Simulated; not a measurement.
# O10V4Na2, PBE +U: a self-consistent calculation at fixed positions

Program: an electronic-structure code (development build), plane waves with its own PAW datasets. The cell matches entry 1521531 of the Crystallography Open Database, at 0.973 times its volume per atom.

## Input

Lengths are in Å, energies in eV and positions fractional. Keys for the starting density, mixing and convergence are left out.

```yaml
crystal:
  lattice:
    - [11.15048125, 0.0, 0.0]
    - [0.0, 3.61809706, 0.0]
    - [0.0, 0.0, 3.81568923]
  atoms:
    - { symbol: O, position: [0.9176, 0.25, 0.959] }
    - { symbol: O, position: [0.5824, 0.25, 0.959] }
    - { symbol: O, position: [0.4176, 0.75, 0.041] }
    - { symbol: O, position: [0.0824, 0.75, 0.041] }
    - { symbol: O, position: [0.094, 0.25, 0.543] }
    - { symbol: O, position: [0.406, 0.25, 0.543] }
    - { symbol: O, position: [0.594, 0.75, 0.457] }
    - { symbol: O, position: [0.906, 0.75, 0.457] }
    - { symbol: O, position: [0.25, 0.25, 0.058] }
    - { symbol: O, position: [0.75, 0.75, 0.942] }
    - { symbol: V, position: [0.094, 0.25, 0.0942] }
    - { symbol: V, position: [0.406, 0.25, 0.0942] }
    - { symbol: V, position: [0.594, 0.75, 0.9058] }
    - { symbol: V, position: [0.906, 0.75, 0.9058] }
    - { symbol: Na, position: [0.75, 0.25, 0.409] }
    - { symbol: Na, position: [0.25, 0.75, 0.591] }
kpoints:
  mp_grid: { grid: [2, 5, 5], shift: [0.5, 0.0, 0.0] }
magnetization:
  spin_polarized: true
scf:
  occupations: { method: fermi_dirac }
hamiltonian:
  pseudopotentials: { kind: paw }
  xc: pbe
  hubbard:
    projectors: all-electron-ortho-atomic
    sites: [{ species: V, l: d, u_eff: 5.03 }]
basis:
  ecutwfc: 420
```

## Result

- Free energy: -20285.3438 eV per cell, -1267.8340 eV per atom (its zero depends on the PAW datasets)
- Energy extrapolated to zero smearing: -20285.3272 eV per cell
- Valence electrons: 130
- k-points at the start of the run: 25 (the crystal's symmetry wasn't imposed)
- Spin: collinear
- Total spin moment of the cell: about 2.0 μB

Electrons near each atom are the smooth valence density's integral over a sphere (radii in Å: O 0.95, V 1.40, Na 1.40). The spheres may overlap, only waves up to 11 Å⁻¹ are summed, and the values aren't ionic charges. The spin moments are the program's own, from other spheres that don't overlap.

| Atom | Electrons | Spin moment, μB |
|---|---|---|
| O 1 | 5.87 | -0.03 |
| O 2 | 5.86 | -0.03 |
| O 3 | 5.87 | -0.03 |
| O 4 | 5.86 | -0.03 |
| O 5 | 5.73 | -0.07 |
| O 6 | 5.76 | -0.09 |
| O 7 | 5.73 | -0.07 |
| O 8 | 5.76 | -0.09 |
| O 9 | 5.87 | -0.12 |
| O 10 | 5.87 | -0.12 |
| V 11 | 14.33 | 0.32 |
| V 12 | 14.38 | 0.65 |
| V 13 | 14.33 | 0.32 |
| V 14 | 14.38 | 0.65 |
| Na 15 | 8.37 | 0.00 |
| Na 16 | 8.37 | 0.00 |

Long-wave Fourier components of the smooth valence density, as its integral over the cell times exp(-iG·r), in electrons:

| h k l | d, Å | Re | Im |
|---|---|---|---|
| 2 0 0 | 5.575 | 9.40 | 0.15 |
| 0 0 1 | 3.816 | 28.3 | 0.00 |
| 1 0 1 | 3.610 | -6.75 | 0.05 |
| 1 0 -1 | 3.610 | 6.75 | -0.05 |
| 1 1 0 | 3.442 | -16.6 | 0.05 |
| 1 -1 0 | 3.442 | 16.6 | -0.05 |
| 2 0 1 | 3.149 | 15.6 | 0.05 |
| 2 0 -1 | 3.149 | 15.6 | 0.05 |
| 4 0 0 | 2.788 | -21.0 | 0.15 |
| 3 0 1 | 2.663 | -20.2 | 0.00 |
| 3 0 -1 | 2.663 | 20.2 | 0.00 |
| 0 1 1 | 2.626 | -17.8 | 0.00 |
| 0 1 -1 | 2.626 | 17.8 | 0.00 |
| 3 1 0 | 2.593 | -32.3 | -0.01 |

This state isn't known to be the ground state.
